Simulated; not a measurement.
# Rb3Cl6Sc, a composed functional: a self-consistent calculation at fixed positions

Program: an electronic-structure code (development build), plane waves with its own PAW datasets. The cell is strained, with displaced atoms. It was generated, and needn't be a real material.

## Input

Lengths are in Å, energies in eV and positions fractional. Keys for the starting density, mixing and convergence are left out.

```yaml
crystal:
  lattice:
    - [-0.108452, 5.55958, 5.191592]
    - [5.221825, 0.006615, 5.076526]
    - [5.237651, 5.46034, -0.009211]
  atoms:
    - { symbol: Rb, position: [0.268352, 0.228824, 0.255271] }
    - { symbol: Rb, position: [0.747942, 0.726511, 0.743514] }
    - { symbol: Rb, position: [0.481967, 0.526376, 0.500059] }
    - { symbol: Cl, position: [0.261741, 0.731691, 0.778736] }
    - { symbol: Cl, position: [0.759031, 0.24088, 0.729745] }
    - { symbol: Cl, position: [0.787484, 0.244016, 0.218719] }
    - { symbol: Cl, position: [0.218759, 0.785105, 0.21026] }
    - { symbol: Cl, position: [0.771407, 0.780698, 0.244616] }
    - { symbol: Cl, position: [0.194077, 0.244874, 0.7831] }
    - { symbol: Sc, position: [0.984194, 0.97747, 0.036286] }
kpoints:
  mp_grid: { grid: [2, 2, 2], shift: [0, 0, 0] }
magnetization:
  spin_polarized: false
scf:
  occupations: { method: fermi_dirac, width: 0.0444 }
hamiltonian:
  pseudopotentials: { kind: paw }
  xc: { preset: r2scan0, exx: 0.14 }
basis:
  ecutwfc: 500
```

## Result

The hybrid ran on the mesh above. Its free energy and density were then corrected to a 3×3×3 mesh, by adding the change that an r2SCAN run showed between the two meshes.

- Free energy: -18495.6904 eV per cell, -1849.5690 eV per atom (its zero depends on the PAW datasets)
- Valence electrons: 80
- k-points at the start of the run: 8
- Spin: not polarised

Electrons near each atom are the smooth valence density's integral over a sphere (radii in Å: Rb 1.40, Cl 1.28, Sc 1.40). The spheres may overlap, only waves up to 11 Å⁻¹ are summed, and the values aren't ionic charges.

| Atom | Electrons |
|---|---|
| Rb 1 | 7.43 |
| Rb 2 | 7.43 |
| Rb 3 | 7.63 |
| Cl 4 | 6.30 |
| Cl 5 | 6.24 |
| Cl 6 | 6.30 |
| Cl 7 | 6.33 |
| Cl 8 | 6.43 |
| Cl 9 | 6.29 |
| Sc 10 | 9.92 |

Long-wave Fourier components of the smooth valence density, as its integral over the cell times exp(-iG·r), in electrons:

| h k l | d, Å | Re | Im |
|---|---|---|---|
| 1 0 0 | 6.248 | 6.47 | 0.37 |
| 0 0 1 | 6.099 | 5.61 | -1.79 |
| 1 1 1 | 6.079 | 7.68 | 0.50 |
| 0 1 0 | 6.066 | 4.38 | 1.97 |
| 1 0 1 | 5.505 | 14.0 | -4.14 |
| 0 1 1 | 5.282 | 13.5 | -5.41 |
| 1 1 0 | 5.137 | 13.9 | -0.78 |
| 1 -1 0 | 3.844 | 14.1 | 1.66 |
| 2 1 1 | 3.793 | 15.1 | -3.16 |
| 1 1 2 | 3.780 | 14.5 | -4.93 |
| 1 0 -1 | 3.727 | 14.5 | 1.07 |
| 0 1 -1 | 3.720 | 13.7 | 6.17 |
| 1 2 1 | 3.640 | 13.6 | 4.29 |
| 2 0 1 | 3.327 | 3.92 | -1.89 |

This state isn't known to be the ground state.
